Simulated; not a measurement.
# Nb2S4, PBE with spin-orbit coupling: a self-consistent calculation at fixed positions

Program: an electronic-structure code (development build), plane waves with its own PAW datasets. The cell is a known structure type with other elements put in, at an estimated volume. It was generated, and needn't be a real material.

## Input

Lengths are in Å, energies in eV and positions fractional. Keys for the starting density, mixing and convergence are left out.

```yaml
crystal:
  lattice:
    - [5.976404, 0.0, 0.0]
    - [0.0, 5.976404, 0.0]
    - [0.0, 0.0, 3.738412]
  atoms:
    - { symbol: Nb, position: [0.0, 0.0, 0.0], spin: 1, spin_axis: [0.0, 0.0, 1.0] }
    - { symbol: Nb, position: [0.5, 0.5, 0.5], spin: 1, spin_axis: [0.0, 0.0, 1.0] }
    - { symbol: S, position: [0.2924, 0.2924, 0.0] }
    - { symbol: S, position: [0.2076, 0.7924, 0.5] }
    - { symbol: S, position: [0.7076, 0.7076, 0.0] }
    - { symbol: S, position: [0.7924, 0.2076, 0.5] }
kpoints:
  mp_grid: { grid: [3, 3, 5], shift: [0.0, 0.0, 0.5] }
magnetization:
  noncollinear: true
  spin_orbit: true
scf:
  occupations: { method: fermi_dirac }
hamiltonian:
  pseudopotentials: { kind: paw_fr }
  xc: pbe
basis:
  ecutwfc: 420
```

## Result

- Free energy: -12719.5563 eV per cell, -2119.9260 eV per atom (its zero depends on the PAW datasets)
- Energy extrapolated to zero smearing: -12719.4751 eV per cell
- Valence electrons: 50
- k-points at the start of the run: 9
- Spin: spinor wavefunctions
- Total spin moment of the cell: about (0.0, 0.0, 0.8) μB

Electrons near each atom are the smooth valence density's integral over a sphere (radii in Å: Nb 1.40, S 1.32). The spheres may overlap, only waves up to 11 Å⁻¹ are summed, and the values aren't ionic charges. The spin moments are the program's own, under a smooth weight round each atom that overlaps its neighbours', so an atom can show some of a neighbour's spin and they needn't add up to the total.

| Atom | Electrons | Spin moment (x, y, z), μB |
|---|---|---|
| Nb 1 | 11.17 | 0.00, 0.00, 0.27 |
| Nb 2 | 11.17 | 0.00, 0.00, 0.27 |
| S 3 | 5.36 | 0.00, 0.00, 0.00 |
| S 4 | 5.36 | 0.00, 0.00, 0.00 |
| S 5 | 5.36 | 0.00, 0.00, 0.00 |
| S 6 | 5.36 | 0.00, 0.00, 0.00 |

Long-wave Fourier components of the smooth valence density, as the integral over the cell of the density times exp(-iG·r), in electrons:

| h k l | d, Å | Re | Im |
|---|---|---|---|
| 1 1 0 | 4.226 | 18.8 | 0.00 |
| 1 -1 0 | 4.226 | 18.8 | 0.00 |
| 0 1 1 | 3.169 | 11.2 | 0.00 |
| 0 1 -1 | 3.169 | 11.2 | 0.00 |
| 1 0 1 | 3.169 | 11.2 | 0.00 |
| 1 0 -1 | 3.169 | 11.2 | 0.00 |
| 0 2 0 | 2.988 | 4.39 | 0.00 |
| 2 0 0 | 2.988 | 4.39 | 0.00 |
| 1 1 1 | 2.800 | -8.52 | 0.00 |
| 1 1 -1 | 2.800 | -8.52 | 0.00 |
| 1 -1 1 | 2.800 | 8.52 | 0.00 |
| 1 -1 -1 | 2.800 | 8.52 | 0.00 |
| 1 2 0 | 2.673 | 4.13 | 0.00 |
| 1 -2 0 | 2.673 | -4.13 | 0.00 |

This state isn't known to be the ground state.
